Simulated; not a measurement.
# SbH6EuCd4AgCe, r2SCAN: a self-consistent calculation at fixed positions

Program: an electronic-structure code (development build), plane waves with its own PAW datasets. The cell is a stack of two films. It was generated, and needn't be a real material.

## Input

Lengths are in Å, energies in eV and positions fractional. Keys for the starting density, mixing and convergence are left out.

```yaml
crystal:
  lattice:
    - [5.170599, 0.090898, 0.036781]
    - [2.66402, 4.449814, 0.03121]
    - [0.066792, 0.026881, 9.481973]
  atoms:
    - { symbol: Sb, position: [0.581195, 0.678849, 0.366294] }
    - { symbol: H, position: [0.872557, 0.555003, 0.496195] }
    - { symbol: H, position: [0.735005, 0.852839, 0.239301] }
    - { symbol: H, position: [0.259439, 0.86205, 0.220232] }
    - { symbol: H, position: [0.420563, 0.536328, 0.502707] }
    - { symbol: H, position: [0.415793, 0.99902, 0.504164] }
    - { symbol: H, position: [0.735002, 0.36568, 0.231658] }
    - { symbol: Eu, position: [0.901402, 0.036071, 0.073126] }
    - { symbol: Cd, position: [0.903937, 0.024604, 0.510916] }
    - { symbol: Cd, position: [0.219249, 0.373051, 0.206225] }
    - { symbol: Ag, position: [0.083378, 0.373099, 0.828694] }
    - { symbol: Cd, position: [0.419596, 0.697834, 0.915779] }
    - { symbol: Cd, position: [0.753291, 0.037547, 0.742674] }
    - { symbol: Ce, position: [0.398544, 0.70493, 0.659058] }
kpoints:
  mp_grid: { grid: [4, 4, 2], shift: [0.5, 0.5, 0.0] }
magnetization:
  spin_polarized: false
scf:
  occupations: { method: fermi_dirac, width: 0.0269 }
  lower_state_search: standard
hamiltonian:
  pseudopotentials: { kind: paw }
  xc: r2scan
basis:
  ecutwfc: 500
```

## Result

- Free energy: -62625.2103 eV per cell, -4473.2293 eV per atom (its zero depends on the PAW datasets)
- Energy extrapolated to zero smearing: -62625.1991 eV per cell
- Valence electrons: 149
- k-points at the start of the run: 16
- Spin: not polarised

Electrons near each atom are the smooth valence density's integral over a sphere (radii in Å: Sb 1.40, H 0.66, Eu 1.40, Cd 1.40, Ag 1.40, Ce 1.40). The spheres may overlap, only waves up to 11 Å⁻¹ are summed, and the values aren't ionic charges.

| Atom | Electrons |
|---|---|
| Sb 1 | 13.34 |
| H 2 | 0.65 |
| H 3 | 0.66 |
| H 4 | 0.67 |
| H 5 | 0.82 |
| H 6 | 0.67 |
| H 7 | 0.68 |
| Eu 8 | 14.85 |
| Cd 9 | 19.08 |
| Cd 10 | 18.72 |
| Ag 11 | 18.02 |
| Cd 12 | 19.06 |
| Cd 13 | 19.08 |
| Ce 14 | 9.86 |

Long-wave Fourier components of the smooth valence density, as its integral over the cell times exp(-iG·r), in electrons:

| h k l | d, Å | Re | Im |
|---|---|---|---|
| 0 0 1 | 9.481 | 6.86 | 16.5 |
| 0 0 2 | 4.741 | -11.5 | 8.68 |
| 1 1 0 | 4.527 | 19.4 | 4.40 |
| 0 1 0 | 4.402 | 9.54 | 2.02 |
| 1 0 0 | 4.389 | 9.41 | 2.71 |
| 1 1 1 | 4.109 | -8.23 | 8.28 |
| 1 1 -1 | 4.062 | -4.90 | -12.9 |
| 0 1 1 | 4.001 | -17.1 | 6.04 |
| 1 0 1 | 3.997 | -8.79 | -17.8 |
| 0 1 -1 | 3.985 | -9.44 | -16.9 |
| 1 0 -1 | 3.969 | 10.4 | -19.9 |
| 1 1 2 | 3.299 | 61.8 | -22.0 |
| 1 1 -2 | 3.250 | 7.53 | -2.49 |
| 1 0 2 | 3.236 | 7.54 | -5.76 |

This state isn't known to be the ground state.
